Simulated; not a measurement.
# Pb4S4H2I2, r2SCAN: a self-consistent calculation at fixed positions

Program: an electronic-structure code (development build), plane waves with its own PAW datasets. The cell is a known structure type with other elements put in, then strained and with its atoms displaced. It was generated, and needn't be a real material.

## Input

Lengths are in Å, energies in eV and positions fractional. Keys for the starting density, mixing and convergence are left out.

```yaml
crystal:
  lattice:
    - [-0.003772, 4.395785, -0.002617]
    - [7.205579, -2.204203, 0.021674]
    - [3.523252, 0.002619, -9.374064]
  atoms:
    - { symbol: Pb, position: [0.613592, 0.291084, 0.467442] }
    - { symbol: Pb, position: [0.380038, 0.716435, 0.53787] }
    - { symbol: Pb, position: [0.662511, 0.333324, 0.852561] }
    - { symbol: Pb, position: [0.328986, 0.684895, 0.131481] }
    - { symbol: S, position: [0.758408, 0.50433, 0.60169] }
    - { symbol: S, position: [0.252158, 0.487389, 0.392863] }
    - { symbol: S, position: [0.713416, 0.468689, 0.167353] }
    - { symbol: S, position: [0.279533, 0.509154, 0.826766] }
    - { symbol: H, position: [0.696883, 0.385449, 0.10723] }
    - { symbol: H, position: [0.284608, 0.618012, 0.885496] }
    - { symbol: I, position: [0.496997, 0.97134, 0.768498] }
    - { symbol: I, position: [0.498527, 0.00604, 0.239598] }
kpoints:
  mp_grid: { grid: [4, 3, 2], shift: [0.5, 0.5, 0.0] }
magnetization:
  spin_polarized: false
scf:
  occupations: { method: fermi_dirac, width: 0.023 }
  lower_state_search: "off"
hamiltonian:
  pseudopotentials: { kind: paw }
  xc: r2scan
basis:
  ecutwfc: 500
```

## Result

- Free energy: -66390.1455 eV per cell, -5532.5121 eV per atom (its zero depends on the PAW datasets)
- Energy extrapolated to zero smearing: -66390.1455 eV per cell
- Valence electrons: 116
- k-points at the start of the run: 12
- Spin: not polarised

Electrons near each atom are the smooth valence density's integral over a sphere (radii in Å: Pb 1.40, S 1.32, H 0.66, I 1.40). The spheres may overlap, only waves up to 11 Å⁻¹ are summed, and the values aren't ionic charges.

| Atom | Electrons |
|---|---|
| Pb 1 | 12.21 |
| Pb 2 | 12.10 |
| Pb 3 | 12.25 |
| Pb 4 | 12.10 |
| S 5 | 5.74 |
| S 6 | 5.64 |
| S 7 | 5.99 |
| S 8 | 5.96 |
| H 9 | 1.23 |
| H 10 | 0.99 |
| I 11 | 15.18 |
| I 12 | 15.20 |

Long-wave Fourier components of the smooth valence density, as its integral over the cell times exp(-iG·r), in electrons:

| h k l | d, Å | Re | Im |
|---|---|---|---|
| 0 0 1 | 9.384 | -7.81 | 1.12 |
| 0 1 0 | 6.750 | -7.96 | 1.87 |
| 0 1 1 | 6.700 | 9.30 | -0.28 |
| 0 1 -1 | 4.750 | -1.80 | 2.50 |
| 0 1 2 | 4.697 | -1.95 | 0.32 |
| 0 0 2 | 4.692 | -13.5 | 0.27 |
| 1 -1 0 | 4.182 | -45.3 | 0.07 |
| 1 0 0 | 4.177 | -51.8 | -0.93 |
| 1 -1 -1 | 3.982 | -3.54 | 0.02 |
| 1 0 1 | 3.981 | -2.69 | -0.95 |
| 1 -1 1 | 3.677 | 2.54 | 1.01 |
| 1 0 -1 | 3.670 | 10.6 | -0.10 |
| 0 2 1 | 3.602 | -2.73 | 0.14 |
| 0 2 0 | 3.375 | 9.40 | 6.12 |

This state isn't known to be the ground state.
